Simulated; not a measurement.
# O6Mn4K2Si2, RPBE: a self-consistent calculation at fixed positions

Program: an electronic-structure code (development build), plane waves with its own PAW datasets. The cell is a known structure type with other elements put in, at an estimated volume. It was generated, and needn't be a real material.

## Input

Lengths are in Å, energies in eV and positions fractional. Keys for the starting density, mixing and convergence are left out.

```yaml
crystal:
  lattice:
    - [5.98094231, 0.0, 0.0]
    - [0.0, 5.54814393, 0.0]
    - [0.0, 0.0, 5.51447118]
  atoms:
    - { symbol: O, position: [0.25, 0.75, 0.0428] }
    - { symbol: O, position: [0.75, 0.25, 0.9572] }
    - { symbol: Mn, position: [0.48, 0.75, 0.371] }
    - { symbol: Mn, position: [0.02, 0.75, 0.371] }
    - { symbol: Mn, position: [0.98, 0.25, 0.629] }
    - { symbol: Mn, position: [0.52, 0.25, 0.629] }
    - { symbol: O, position: [0.25, 0.9623, 0.652] }
    - { symbol: O, position: [0.25, 0.5377, 0.652] }
    - { symbol: O, position: [0.75, 0.0377, 0.348] }
    - { symbol: O, position: [0.75, 0.4623, 0.348] }
    - { symbol: K, position: [0.75, 0.75, 0.9177] }
    - { symbol: K, position: [0.25, 0.25, 0.0823] }
    - { symbol: Si, position: [0.25, 0.75, 0.7948] }
    - { symbol: Si, position: [0.75, 0.25, 0.2052] }
kpoints:
  mp_grid: { grid: [3, 3, 3], shift: [0.5, 0.5, 0.5] }
magnetization:
  spin_polarized: false
scf:
  occupations: { method: fermi_dirac }
  lower_state_search: "off"
hamiltonian:
  pseudopotentials: { kind: paw }
  xc: rpbe
basis:
  ecutwfc: 420
```

## Result

- Free energy: -23370.0458 eV per cell, -1669.2890 eV per atom (its zero depends on the PAW datasets)
- Energy extrapolated to zero smearing: -23369.5856 eV per cell
- Valence electrons: 122
- k-points at the start of the run: 8
- Spin: not polarised

Electrons near each atom are the smooth valence density's integral over a sphere (radii in Å: O 0.95, Mn 1.40, K 1.40, Si 1.40). The spheres may overlap, only waves up to 11 Å⁻¹ are summed, and the values aren't ionic charges.

| Atom | Electrons |
|---|---|
| O 1 | 6.03 |
| O 2 | 6.03 |
| Mn 3 | 14.20 |
| Mn 4 | 14.20 |
| Mn 5 | 14.20 |
| Mn 6 | 14.20 |
| O 7 | 5.97 |
| O 8 | 5.97 |
| O 9 | 5.97 |
| O 10 | 5.97 |
| K 11 | 7.99 |
| K 12 | 7.99 |
| Si 13 | 10.06 |
| Si 14 | 10.06 |

Long-wave Fourier components of the smooth valence density, as its integral over the cell times exp(-iG·r), in electrons:

| h k l | d, Å | Re | Im |
|---|---|---|---|
| 0 0 1 | 5.514 | -24.6 | 0.00 |
| 1 1 0 | 4.067 | 12.4 | 0.00 |
| 1 -1 0 | 4.067 | -12.4 | 0.00 |
| 1 0 1 | 4.054 | 6.93 | 0.00 |
| 1 0 -1 | 4.054 | -6.93 | 0.00 |
| 0 1 1 | 3.911 | 23.7 | 0.00 |
| 0 1 -1 | 3.911 | -23.7 | 0.00 |
| 1 1 1 | 3.273 | -5.94 | 0.00 |
| 1 1 -1 | 3.273 | -5.94 | 0.00 |
| 1 -1 1 | 3.273 | 5.94 | 0.00 |
| 1 -1 -1 | 3.273 | 5.94 | 0.00 |
| 2 0 0 | 2.990 | 1.37 | 0.00 |
| 0 2 0 | 2.774 | -44.3 | 0.00 |
| 0 0 2 | 2.757 | 3.04 | 0.00 |

This state isn't known to be the ground state.
